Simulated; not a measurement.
# O6B2Tl6, PBE: a self-consistent calculation at fixed positions

Program: an electronic-structure code (development build), plane waves with its own PAW datasets. The cell matches entry 1511279 of the Crystallography Open Database, at 0.993 times its volume per atom.

## Input

Lengths are in Å, energies in eV and positions fractional. Keys for the starting density, mixing and convergence are left out.

```yaml
crystal:
  lattice:
    - [9.254166, 0.0, 0.0]
    - [-4.627083, 8.014347, 0.0]
    - [0.0, 0.0, 3.76652]
  atoms:
    - { symbol: O, position: [0.5695, 0.1593, 0.25] }
    - { symbol: O, position: [0.4102, 0.5695, 0.75] }
    - { symbol: O, position: [0.8407, 0.4102, 0.25] }
    - { symbol: O, position: [0.4305, 0.8407, 0.75] }
    - { symbol: O, position: [0.5898, 0.4305, 0.25] }
    - { symbol: O, position: [0.1593, 0.5898, 0.75] }
    - { symbol: B, position: [0.6667, 0.3333, 0.25] }
    - { symbol: B, position: [0.3334, 0.6667, 0.75] }
    - { symbol: Tl, position: [0.2963, 0.3551, 0.25] }
    - { symbol: Tl, position: [0.9412, 0.2963, 0.75] }
    - { symbol: Tl, position: [0.6449, 0.9412, 0.25] }
    - { symbol: Tl, position: [0.7037, 0.6449, 0.75] }
    - { symbol: Tl, position: [0.0588, 0.7037, 0.25] }
    - { symbol: Tl, position: [0.3551, 0.0588, 0.75] }
kpoints:
  mp_grid: { grid: [3, 3, 5], shift: [0.0, 0.0, 0.5] }
magnetization:
  spin_polarized: false
scf:
  occupations: { method: fermi_dirac }
  lower_state_search: "off"
hamiltonian:
  pseudopotentials: { kind: paw }
  xc: pbe
basis:
  ecutwfc: 420
```

## Result

- Free energy: -72385.0814 eV per cell, -5170.3630 eV per atom (its zero depends on the PAW datasets)
- Energy extrapolated to zero smearing: -72385.0814 eV per cell
- Valence electrons: 120
- k-points at the start of the run: 15
- Spin: not polarised

Electrons near each atom are the smooth valence density's integral over a sphere (radii in Å: O 0.95, B 1.15, Tl 1.40). The spheres may overlap, only waves up to 11 Å⁻¹ are summed, and the values aren't ionic charges.

| Atom | Electrons |
|---|---|
| O 1 | 5.79 |
| O 2 | 5.79 |
| O 3 | 5.79 |
| O 4 | 5.79 |
| O 5 | 5.79 |
| O 6 | 5.79 |
| B 7 | 5.08 |
| B 8 | 5.08 |
| Tl 9 | 11.19 |
| Tl 10 | 11.19 |
| Tl 11 | 11.19 |
| Tl 12 | 11.19 |
| Tl 13 | 11.19 |
| Tl 14 | 11.19 |

Long-wave Fourier components of the smooth valence density, as its integral over the cell times exp(-iG·r), in electrons:

| h k l | d, Å | Re | Im |
|---|---|---|---|
| 0 1 0 | 8.014 | -15.9 | 0.00 |
| 1 0 0 | 8.014 | -15.9 | 0.00 |
| 1 -1 0 | 8.014 | -15.9 | 0.00 |
| 1 1 0 | 4.627 | -13.2 | 0.00 |
| 1 -2 0 | 4.627 | -13.2 | 0.00 |
| 2 -1 0 | 4.627 | -13.2 | 0.00 |
| 0 2 0 | 4.007 | -1.26 | 0.00 |
| 2 0 0 | 4.007 | -1.26 | 0.00 |
| 2 -2 0 | 4.007 | -1.26 | 0.00 |
| 0 1 1 | 3.409 | -11.8 | 0.00 |
| 0 1 -1 | 3.409 | 11.8 | 0.00 |
| 1 0 1 | 3.409 | 11.8 | 0.00 |
| 1 0 -1 | 3.409 | -11.8 | 0.00 |
| 1 -1 1 | 3.409 | -11.8 | 0.00 |

This state isn't known to be the ground state.
